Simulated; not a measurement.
# Cr6Ga2, r2SCAN: a self-consistent calculation at fixed positions

Program: an electronic-structure code (development build), plane waves with its own PAW datasets. The cell is strained, with displaced atoms. It was generated, and needn't be a real material.

## Input

Lengths are in Å, energies in eV and positions fractional. Keys for the starting density, mixing and convergence are left out.

```yaml
crystal:
  lattice:
    - [4.459195, 0.087186, -0.042265]
    - [0.087186, 4.633205, -0.057395]
    - [-0.042265, -0.057395, 4.457875]
  atoms:
    - { symbol: Cr, position: [0.219694, 0.992989, 0.551342] }
    - { symbol: Cr, position: [0.579882, 0.757873, 0.052473] }
    - { symbol: Cr, position: [0.753147, 0.050973, 0.499943] }
    - { symbol: Cr, position: [0.488776, 0.252683, 0.004906] }
    - { symbol: Cr, position: [0.052836, 0.503618, 0.80164] }
    - { symbol: Cr, position: [0.994861, 0.509654, 0.289477] }
    - { symbol: Ga, position: [0.992316, 0.019441, 0.960691] }
    - { symbol: Ga, position: [0.554951, 0.483694, 0.4309] }
kpoints:
  mp_grid: { grid: [4, 4, 4], shift: [0.5, 0.0, 0.5] }
magnetization:
  spin_polarized: false
scf:
  occupations: { method: cold, width: 0.1674 }
  lower_state_search: "off"
hamiltonian:
  pseudopotentials: { kind: paw }
  xc: r2scan
basis:
  ecutwfc: 500
```

## Result

- Free energy: -27870.1624 eV per cell, -3483.7703 eV per atom (its zero depends on the PAW datasets)
- Energy extrapolated to zero smearing: -27870.1586 eV per cell
- Valence electrons: 110
- k-points at the start of the run: 32
- Spin: not polarised

Electrons near each atom are the smooth valence density's integral over a sphere (radii in Å: Cr 1.40, Ga 1.40). The spheres may overlap, only waves up to 11 Å⁻¹ are summed, and the values aren't ionic charges.

| Atom | Electrons |
|---|---|
| Cr 1 | 14.17 |
| Cr 2 | 14.16 |
| Cr 3 | 14.33 |
| Cr 4 | 14.17 |
| Cr 5 | 14.07 |
| Cr 6 | 14.35 |
| Ga 7 | 13.27 |
| Ga 8 | 13.43 |

Long-wave Fourier components of the smooth valence density, as its integral over the cell times exp(-iG·r), in electrons:

| h k l | d, Å | Re | Im |
|---|---|---|---|
| 0 1 0 | 4.630 | -0.21 | -4.69 |
| 0 0 1 | 4.456 | 1.50 | -2.61 |
| 1 0 0 | 4.456 | 3.87 | 5.79 |
| 1 1 0 | 3.273 | -0.61 | 1.91 |
| 0 1 -1 | 3.251 | -4.56 | -7.70 |
| 1 0 -1 | 3.180 | -11.4 | -9.54 |
| 0 1 1 | 3.172 | 1.56 | 11.3 |
| 1 -1 0 | 3.151 | 2.41 | -1.71 |
| 1 0 1 | 3.123 | 7.01 | 8.49 |
| 1 1 -1 | 2.678 | -6.61 | 2.21 |
| 1 1 1 | 2.600 | -11.9 | 5.01 |
| 1 -1 1 | 2.578 | 5.96 | 2.88 |
| 1 -1 -1 | 2.568 | 6.39 | 5.73 |
| 0 2 0 | 2.315 | 28.8 | -4.49 |

This state isn't known to be the ground state.
